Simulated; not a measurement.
# C8Ca4, RPBE: a self-consistent calculation at fixed positions

Program: an electronic-structure code (development build), plane waves with its own PAW datasets. The cell matches entry 1540818 of the Crystallography Open Database, at 1.000 times its volume per atom.

## Input

Lengths are in Å, energies in eV and positions fractional. Keys for the starting density, mixing and convergence are left out.

```yaml
crystal:
  lattice:
    - [4.22033, 5.91999, 0.0]
    - [4.19967, -5.91999, 0.0]
    - [0.17186, 0.23337, -3.92933]
  atoms:
    - { symbol: C, position: [0.313, 0.061, 0.808] }
    - { symbol: C, position: [0.687, 0.939, 0.192] }
    - { symbol: Ca, position: [0.516, 0.234, 0.283] }
    - { symbol: Ca, position: [0.484, 0.766, 0.717] }
    - { symbol: Ca, position: [0.984, 0.766, 0.217] }
    - { symbol: Ca, position: [0.016, 0.234, 0.783] }
    - { symbol: C, position: [0.19, 0.942, 0.683] }
    - { symbol: C, position: [0.81, 0.058, 0.317] }
    - { symbol: C, position: [0.75, 0.43, 0.683] }
    - { symbol: C, position: [0.25, 0.57, 0.317] }
    - { symbol: C, position: [0.75, 0.57, 0.808] }
    - { symbol: C, position: [0.25, 0.43, 0.192] }
kpoints:
  mp_grid: { grid: [3, 3, 5], shift: [0.0, 0.5, 0.0] }
magnetization:
  spin_polarized: false
scf:
  occupations: { method: fermi_dirac, width: 0.0656 }
  lower_state_search: "off"
hamiltonian:
  pseudopotentials: { kind: paw }
  xc: rpbe
basis:
  ecutwfc: 420
```

## Result

- Free energy: -9298.5935 eV per cell, -774.8828 eV per atom (its zero depends on the PAW datasets)
- Energy extrapolated to zero smearing: -9298.5935 eV per cell
- Valence electrons: 72
- k-points at the start of the run: 23
- Spin: not polarised

Electrons near each atom are the smooth valence density's integral over a sphere (radii in Å: C 1.06, Ca 1.40). The spheres may overlap, only waves up to 11 Å⁻¹ are summed, and the values aren't ionic charges.

| Atom | Electrons |
|---|---|
| C 1 | 4.55 |
| C 2 | 4.55 |
| Ca 3 | 8.42 |
| Ca 4 | 8.42 |
| Ca 5 | 8.41 |
| Ca 6 | 8.41 |
| C 7 | 4.55 |
| C 8 | 4.55 |
| C 9 | 4.61 |
| C 10 | 4.61 |
| C 11 | 4.60 |
| C 12 | 4.60 |

Long-wave Fourier components of the smooth valence density, as its integral over the cell times exp(-iG·r), in electrons:

| h k l | d, Å | Re | Im |
|---|---|---|---|
| 0 1 0 | 6.856 | 3.80 | 0.00 |
| 1 0 0 | 6.851 | -0.14 | 0.00 |
| 1 1 0 | 4.206 | -0.17 | 0.00 |
| 0 0 1 | 3.929 | -0.65 | 0.00 |
| 1 -2 0 | 3.569 | 0.11 | 0.00 |
| 2 -1 0 | 3.567 | 7.49 | 0.00 |
| 1 0 1 | 3.516 | 4.89 | 0.00 |
| 0 2 0 | 3.428 | -9.75 | 0.00 |
| 2 0 0 | 3.425 | 5.41 | 0.00 |
| 0 1 1 | 3.411 | 0.05 | 0.00 |
| 0 1 -1 | 3.408 | -0.10 | 0.00 |
| 1 -1 1 | 3.365 | -1.27 | 0.00 |
| 1 0 -1 | 3.310 | 1.64 | 0.00 |
| 1 -1 -1 | 3.186 | 7.18 | 0.00 |

This state isn't known to be the ground state.
